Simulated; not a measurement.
# O6NiMoAs2, PBEsol: a self-consistent calculation at fixed positions

Program: an electronic-structure code (development build), plane waves with its own PAW datasets. The cell is a known structure type with other elements put in, then strained and with its atoms displaced. It was generated, and needn't be a real material.

## Input

Lengths are in Å, energies in eV and positions fractional. Keys for the starting density, mixing and convergence are left out.

```yaml
crystal:
  lattice:
    - [0.002087, 5.317963, -0.003314]
    - [5.33088, 0.002087, -0.003459]
    - [2.668944, 2.662383, -3.785962]
  atoms:
    - { symbol: O, position: [0.242268, 0.255566, 0.496813] }
    - { symbol: O, position: [0.745817, 0.756988, 0.472674] }
    - { symbol: Ni, position: [0.515747, 0.487969, 0.019625] }
    - { symbol: Mo, position: [0.997811, 0.997218, 0.017957] }
    - { symbol: As, position: [0.756149, 0.25094, 0.518937] }
    - { symbol: As, position: [0.242848, 0.770624, 0.499604] }
    - { symbol: O, position: [0.241562, 0.264031, 0.996297] }
    - { symbol: O, position: [0.319934, 0.778985, 0.958411] }
    - { symbol: O, position: [0.823772, 0.748029, 0.978413] }
    - { symbol: O, position: [0.749831, 0.255946, 0.9877] }
kpoints:
  mp_grid: { grid: [4, 4, 5], shift: [0.0, 0.0, 0.0] }
magnetization:
  spin_polarized: false
scf:
  occupations: { method: cold, width: 0.0214 }
  lower_state_search: "off"
hamiltonian:
  pseudopotentials: { kind: paw }
  xc: pbesol
basis:
  ecutwfc: 420
```

## Result

- Free energy: -23683.9100 eV per cell, -2368.3910 eV per atom (its zero depends on the PAW datasets)
- Energy extrapolated to zero smearing: -23683.9097 eV per cell
- Valence electrons: 98
- k-points at the start of the run: 42
- Spin: not polarised

Electrons near each atom are the smooth valence density's integral over a sphere (radii in Å: O 0.95, Ni 1.38, Mo 1.40, As 1.40). The spheres may overlap, only waves up to 11 Å⁻¹ are summed, and the values aren't ionic charges.

| Atom | Electrons |
|---|---|
| O 1 | 5.66 |
| O 2 | 5.77 |
| Ni 3 | 18.99 |
| Mo 4 | 14.58 |
| As 5 | 13.40 |
| As 6 | 13.41 |
| O 7 | 5.68 |
| O 8 | 5.61 |
| O 9 | 5.76 |
| O 10 | 5.72 |

Long-wave Fourier components of the smooth valence density, as its integral over the cell times exp(-iG·r), in electrons:

| h k l | d, Å | Re | Im |
|---|---|---|---|
| 0 1 1 | 4.360 | -5.97 | -0.23 |
| 0 1 0 | 4.355 | -3.57 | -1.19 |
| 1 0 1 | 4.353 | -6.04 | 2.43 |
| 1 0 0 | 4.348 | -3.80 | 1.55 |
| 0 0 1 | 3.783 | 11.2 | -0.07 |
| 1 1 1 | 3.766 | 11.3 | 0.81 |
| 1 -1 0 | 3.764 | 10.9 | -3.89 |
| 1 1 2 | 2.671 | 28.7 | -8.70 |
| 1 -1 -1 | 2.668 | 29.0 | 2.92 |
| 1 -1 1 | 2.668 | 28.5 | -6.87 |
| 1 1 0 | 2.667 | 29.0 | -1.83 |
| 0 2 1 | 2.665 | 29.1 | -3.14 |
| 2 0 1 | 2.659 | 30.3 | 0.30 |
| 0 1 2 | 2.281 | -9.97 | 0.54 |

This state isn't known to be the ground state.
